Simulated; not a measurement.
# Rh6B2Tb2, r2SCAN +U: a self-consistent calculation at fixed positions

Program: an electronic-structure code (development build), plane waves with its own PAW datasets. The cell is disordered. It was generated, and needn't be a real material.

## Input

Lengths are in Å, energies in eV and positions fractional. Keys for the starting density, mixing and convergence are left out.

```yaml
crystal:
  lattice:
    - [5.357775, 0.435439, 1.471665]
    - [-0.555118, 6.395397, -0.113294]
    - [0.762274, -0.539082, 5.031049]
  atoms:
    - { symbol: Rh, position: [0.30698, 0.798589, 0.951986] }
    - { symbol: Rh, position: [0.910859, 0.705997, 0.844946] }
    - { symbol: Rh, position: [0.48672, 0.733111, 0.296539] }
    - { symbol: Rh, position: [0.634403, 0.046932, 0.048661] }
    - { symbol: Rh, position: [0.850275, 0.319422, 0.73699] }
    - { symbol: Rh, position: [0.212517, 0.017455, 0.656488] }
    - { symbol: B, position: [0.344824, 0.297177, 0.114215] }
    - { symbol: B, position: [0.520543, 0.520745, 0.951486] }
    - { symbol: Tb, position: [0.369031, 0.408946, 0.587855] }
    - { symbol: Tb, position: [0.846595, 0.932327, 0.434636] }
kpoints:
  mp_grid: { grid: [4, 3, 4], shift: [0.0, 0.0, 0.5] }
magnetization:
  spin_polarized: false
scf:
  occupations: { method: fermi_dirac }
hamiltonian:
  pseudopotentials: { kind: paw }
  xc: r2scan
  hubbard:
    projectors: all-electron-ortho-atomic
    sites: [{ species: Tb, l: f, u_eff: 6.4 }]
basis:
  ecutwfc: 500
```

## Result

- Free energy: -58703.6073 eV per cell, -5870.3607 eV per atom (its zero depends on the PAW datasets)
- Energy extrapolated to zero smearing: -58703.4697 eV per cell
- Valence electrons: 146
- k-points at the start of the run: 24
- Spin: not polarised

Electrons near each atom are the smooth valence density's integral over a sphere (radii in Å: Rh 1.40, B 1.15, Tb 1.40). The spheres may overlap, only waves up to 11 Å⁻¹ are summed, and the values aren't ionic charges.

| Atom | Electrons |
|---|---|
| Rh 1 | 16.67 |
| Rh 2 | 16.53 |
| Rh 3 | 16.85 |
| Rh 4 | 16.57 |
| Rh 5 | 16.52 |
| Rh 6 | 16.53 |
| B 7 | 2.55 |
| B 8 | 3.24 |
| Tb 9 | 17.04 |
| Tb 10 | 16.96 |

Eigenvalues of the Hubbard occupation matrices (for one spin):

- Tb 9 4f: 0.01 0.01 0.01 1.00 1.00 1.00 1.00
- Tb 10 4f: 0.01 0.01 0.02 1.00 1.00 1.00 1.00

Long-wave Fourier components of the smooth valence density, as its integral over the cell times exp(-iG·r), in electrons:

| h k l | d, Å | Re | Im |
|---|---|---|---|
| 0 1 0 | 6.354 | 19.9 | 20.1 |
| 1 0 0 | 5.115 | -10.1 | 1.12 |
| 0 0 1 | 4.654 | -1.22 | 24.6 |
| 1 0 1 | 4.426 | 1.79 | 31.5 |
| 1 1 0 | 4.081 | 11.2 | 3.87 |
| 0 1 -1 | 4.040 | -11.8 | 23.7 |
| 1 -1 0 | 3.895 | 0.55 | 8.19 |
| 1 -1 1 | 3.805 | -8.44 | -11.7 |
| 0 1 1 | 3.522 | 17.2 | 2.92 |
| 1 1 1 | 3.481 | 1.30 | 0.39 |
| 0 2 0 | 3.177 | -3.48 | 18.5 |
| 1 0 -1 | 2.914 | -12.3 | -15.5 |
| 0 2 -1 | 2.818 | -8.51 | -17.1 |
| 1 1 -1 | 2.774 | -11.0 | -5.45 |

This state isn't known to be the ground state.
